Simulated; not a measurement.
# Y2Cr2O8, r2SCAN: a self-consistent calculation at fixed positions

Program: an electronic-structure code (development build), plane waves with its own PAW datasets. The cell is a known structure type with other elements put in, at an estimated volume. It was generated, and needn't be a real material.

## Input

Lengths are in Å, energies in eV and positions fractional. Keys for the starting density, mixing and convergence are left out.

```yaml
crystal:
  lattice:
    - [-3.54790391, 3.54790391, 3.13381491]
    - [3.54790391, -3.54790391, 3.13381491]
    - [3.54790391, 3.54790391, -3.13381491]
  atoms:
    - { symbol: "Y", position: [0.875, 0.125, 0.75] }
    - { symbol: "Y", position: [0.125, 0.875, 0.25] }
    - { symbol: Cr, position: [0.625, 0.375, 0.25] }
    - { symbol: Cr, position: [0.375, 0.625, 0.75] }
    - { symbol: O, position: [0.6353, 0.2001, 0.4352] }
    - { symbol: O, position: [0.2001, 0.2649, 0.5648] }
    - { symbol: O, position: [0.2649, 0.2001, 0.0648] }
    - { symbol: O, position: [0.2001, 0.6353, 0.9352] }
    - { symbol: O, position: [0.3647, 0.7999, 0.5648] }
    - { symbol: O, position: [0.7999, 0.3647, 0.0648] }
    - { symbol: O, position: [0.7351, 0.7999, 0.9352] }
    - { symbol: O, position: [0.7999, 0.7351, 0.4352] }
kpoints:
  mp_grid: { grid: [4, 4, 4], shift: [0.0, 0.0, 0.0] }
magnetization:
  spin_polarized: false
scf:
  occupations: { method: fermi_dirac }
  lower_state_search: "off"
hamiltonian:
  pseudopotentials: { kind: paw }
  xc: r2scan
basis:
  ecutwfc: 500
```

## Result

- Free energy: -19046.1879 eV per cell, -1587.1823 eV per atom (its zero depends on the PAW datasets)
- Energy extrapolated to zero smearing: -19046.0186 eV per cell
- Valence electrons: 98
- k-points at the start of the run: 13
- Spin: not polarised

Electrons near each atom are the smooth valence density's integral over a sphere (radii in Å: Y 1.40, Cr 1.40, O 0.95). The spheres may overlap, only waves up to 11 Å⁻¹ are summed, and the values aren't ionic charges.

| Atom | Electrons |
|---|---|
| Y 1 | 8.89 |
| Y 2 | 8.89 |
| Cr 3 | 15.90 |
| Cr 4 | 15.90 |
| O 5 | 5.75 |
| O 6 | 5.75 |
| O 7 | 5.75 |
| O 8 | 5.75 |
| O 9 | 5.75 |
| O 10 | 5.75 |
| O 11 | 5.75 |
| O 12 | 5.75 |

Long-wave Fourier components of the smooth valence density, as its integral over the cell times exp(-iG·r), in electrons:

| h k l | d, Å | Re | Im |
|---|---|---|---|
| 0 1 0 | 4.697 | -6.80 | 0.00 |
| 0 1 -1 | 4.697 | 6.80 | 0.00 |
| 1 0 0 | 4.697 | -6.80 | 0.00 |
| 1 0 -1 | 4.697 | -6.80 | 0.00 |
| 1 -1 1 | 3.548 | -38.6 | 0.00 |
| 1 -1 -1 | 3.548 | 38.6 | 0.00 |
| 0 1 1 | 2.831 | -15.7 | 0.00 |
| 0 1 -2 | 2.831 | 15.7 | 0.00 |
| 1 0 1 | 2.831 | 15.7 | 0.00 |
| 1 0 -2 | 2.831 | 15.7 | 0.00 |
| 1 -2 0 | 2.831 | 15.7 | 0.00 |
| 1 -2 1 | 2.831 | 15.7 | 0.00 |
| 2 -1 0 | 2.831 | 15.7 | 0.00 |
| 2 -1 -1 | 2.831 | -15.7 | 0.00 |

This state isn't known to be the ground state.
